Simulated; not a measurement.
# Nb6Pt2, PBEsol: a self-consistent calculation at fixed positions

Program: an electronic-structure code (development build), plane waves with its own PAW datasets. The cell matches entry 1523069 of the Crystallography Open Database, at 0.987 times its volume per atom.

## Input

Lengths are in Å, energies in eV and positions fractional. Keys for the starting density, mixing and convergence are left out.

```yaml
crystal:
  lattice:
    - [5.117406, 0.0, 0.0]
    - [0.0, 5.117406, 0.0]
    - [0.0, 0.0, 5.117406]
  atoms:
    - { symbol: Nb, position: [0.25, 0.0, 0.5] }
    - { symbol: Nb, position: [0.5, 0.75, 0.0] }
    - { symbol: Nb, position: [0.75, 0.0, 0.5] }
    - { symbol: Nb, position: [0.5, 0.25, 0.0] }
    - { symbol: Nb, position: [0.0, 0.5, 0.75] }
    - { symbol: Nb, position: [0.0, 0.5, 0.25] }
    - { symbol: Pt, position: [0.0, 0.0, 0.0] }
    - { symbol: Pt, position: [0.5, 0.5, 0.5] }
kpoints:
  mp_grid: { grid: [4, 4, 4], shift: [0.5, 0.5, 0.5] }
magnetization:
  spin_polarized: false
scf:
  occupations: { method: fermi_dirac, width: 0.0143 }
  lower_state_search: "off"
hamiltonian:
  pseudopotentials: { kind: paw }
  xc: pbesol
basis:
  ecutwfc: 420
```

## Result

- Free energy: -51743.5900 eV per cell, -6467.9488 eV per atom (its zero depends on the PAW datasets)
- Energy extrapolated to zero smearing: -51743.5848 eV per cell
- Valence electrons: 114
- k-points at the start of the run: 4
- Spin: not polarised

Electrons near each atom are the smooth valence density's integral over a sphere (radii in Å: Nb 1.40, Pt 1.40). The spheres may overlap, only waves up to 11 Å⁻¹ are summed, and the values aren't ionic charges.

| Atom | Electrons |
|---|---|
| Nb 1 | 11.57 |
| Nb 2 | 11.57 |
| Nb 3 | 11.57 |
| Nb 4 | 11.57 |
| Nb 5 | 11.57 |
| Nb 6 | 11.57 |
| Pt 7 | 17.21 |
| Pt 8 | 17.21 |

Long-wave Fourier components of the smooth valence density, as its integral over the cell times exp(-iG·r), in electrons:

| h k l | d, Å | Re | Im |
|---|---|---|---|
| 0 1 1 | 3.619 | 8.79 | 0.00 |
| 0 1 -1 | 3.619 | 8.79 | 0.00 |
| 1 0 1 | 3.619 | 8.79 | 0.00 |
| 1 0 -1 | 3.619 | 8.79 | 0.00 |
| 1 1 0 | 3.619 | 8.79 | 0.00 |
| 1 -1 0 | 3.619 | 8.79 | 0.00 |
| 0 0 2 | 2.559 | 29.7 | 0.00 |
| 0 2 0 | 2.559 | 29.7 | 0.00 |
| 2 0 0 | 2.559 | 29.7 | 0.00 |
| 0 1 2 | 2.289 | 18.7 | 0.00 |
| 0 1 -2 | 2.289 | 18.7 | 0.00 |
| 0 2 1 | 2.289 | -18.7 | 0.00 |
| 0 2 -1 | 2.289 | -18.7 | 0.00 |
| 1 0 2 | 2.289 | -18.7 | 0.00 |

This state isn't known to be the ground state.
